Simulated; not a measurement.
# Fe2Se8Sc4, a composed functional: a self-consistent calculation at fixed positions

Program: an electronic-structure code (development build), plane waves with its own PAW datasets. The cell is a known structure type with other elements put in, at an estimated volume. It was generated, and needn't be a real material.

## Input

Lengths are in Å, energies in eV and positions fractional. Keys for the starting density, mixing and convergence are left out.

```yaml
crystal:
  lattice:
    - [0.0, 5.582185, 5.582185]
    - [5.582185, 0.0, 5.582185]
    - [5.582185, 5.582185, 0.0]
  atoms:
    - { symbol: Fe, position: [0.125, 0.125, 0.125] }
    - { symbol: Fe, position: [0.875, 0.875, 0.875] }
    - { symbol: Se, position: [0.2554, 0.2554, 0.2554] }
    - { symbol: Se, position: [0.2662, 0.7446, 0.7446] }
    - { symbol: Se, position: [0.2554, 0.2554, 0.7338] }
    - { symbol: Se, position: [0.7446, 0.2662, 0.7446] }
    - { symbol: Se, position: [0.7338, 0.2554, 0.2554] }
    - { symbol: Se, position: [0.7446, 0.7446, 0.7446] }
    - { symbol: Se, position: [0.2554, 0.7338, 0.2554] }
    - { symbol: Se, position: [0.7446, 0.7446, 0.2662] }
    - { symbol: Sc, position: [0.5, 0.5, 0.5] }
    - { symbol: Sc, position: [0.0, 0.5, 0.5] }
    - { symbol: Sc, position: [0.5, 0.5, 0.0] }
    - { symbol: Sc, position: [0.5, 0.0, 0.5] }
kpoints:
  mp_grid: { grid: [3, 3, 3], shift: [0.0, 0.0, 0.0] }
magnetization:
  spin_polarized: false
scf:
  occupations: { method: fermi_dirac }
  lower_state_search: "off"
hamiltonian:
  pseudopotentials: { kind: paw }
  xc: { exchange: rpbe, correlation: pbe }
basis:
  ecutwfc: 420
```

## Result

- Free energy: -61345.6979 eV per cell, -4381.8356 eV per atom (its zero depends on the PAW datasets)
- Energy extrapolated to zero smearing: -61345.3494 eV per cell
- Valence electrons: 204
- k-points at the start of the run: 4
- Spin: not polarised

Electrons near each atom are the smooth valence density's integral over a sphere (radii in Å: Fe 1.40, Se 1.40, Sc 1.40). The spheres may overlap, only waves up to 11 Å⁻¹ are summed, and the values aren't ionic charges.

| Atom | Electrons |
|---|---|
| Fe 1 | 15.26 |
| Fe 2 | 15.26 |
| Se 3 | 15.08 |
| Se 4 | 15.08 |
| Se 5 | 15.08 |
| Se 6 | 15.08 |
| Se 7 | 15.08 |
| Se 8 | 15.08 |
| Se 9 | 15.08 |
| Se 10 | 15.08 |
| Sc 11 | 9.47 |
| Sc 12 | 9.47 |
| Sc 13 | 9.47 |
| Sc 14 | 9.47 |

Long-wave Fourier components of the smooth valence density, as its integral over the cell times exp(-iG·r), in electrons:

| h k l | d, Å | Re | Im |
|---|---|---|---|
| 0 1 0 | 6.446 | -3.98 | 0.00 |
| 1 0 0 | 6.446 | -3.98 | 0.00 |
| 0 0 1 | 6.446 | -3.98 | 0.00 |
| 1 1 1 | 6.446 | 3.98 | 0.00 |
| 0 1 -1 | 3.947 | 26.2 | 0.00 |
| 1 0 -1 | 3.947 | 26.2 | 0.00 |
| 1 1 2 | 3.947 | -26.2 | 0.00 |
| 1 2 1 | 3.947 | -26.2 | 0.00 |
| 1 -1 0 | 3.947 | 26.2 | 0.00 |
| 2 1 1 | 3.947 | -26.2 | 0.00 |
| 0 2 1 | 3.366 | -29.2 | 0.00 |
| 1 2 0 | 3.366 | -29.2 | 0.00 |
| 2 0 1 | 3.366 | -29.2 | 0.00 |
| 2 1 0 | 3.366 | -29.2 | 0.00 |

This state isn't known to be the ground state.
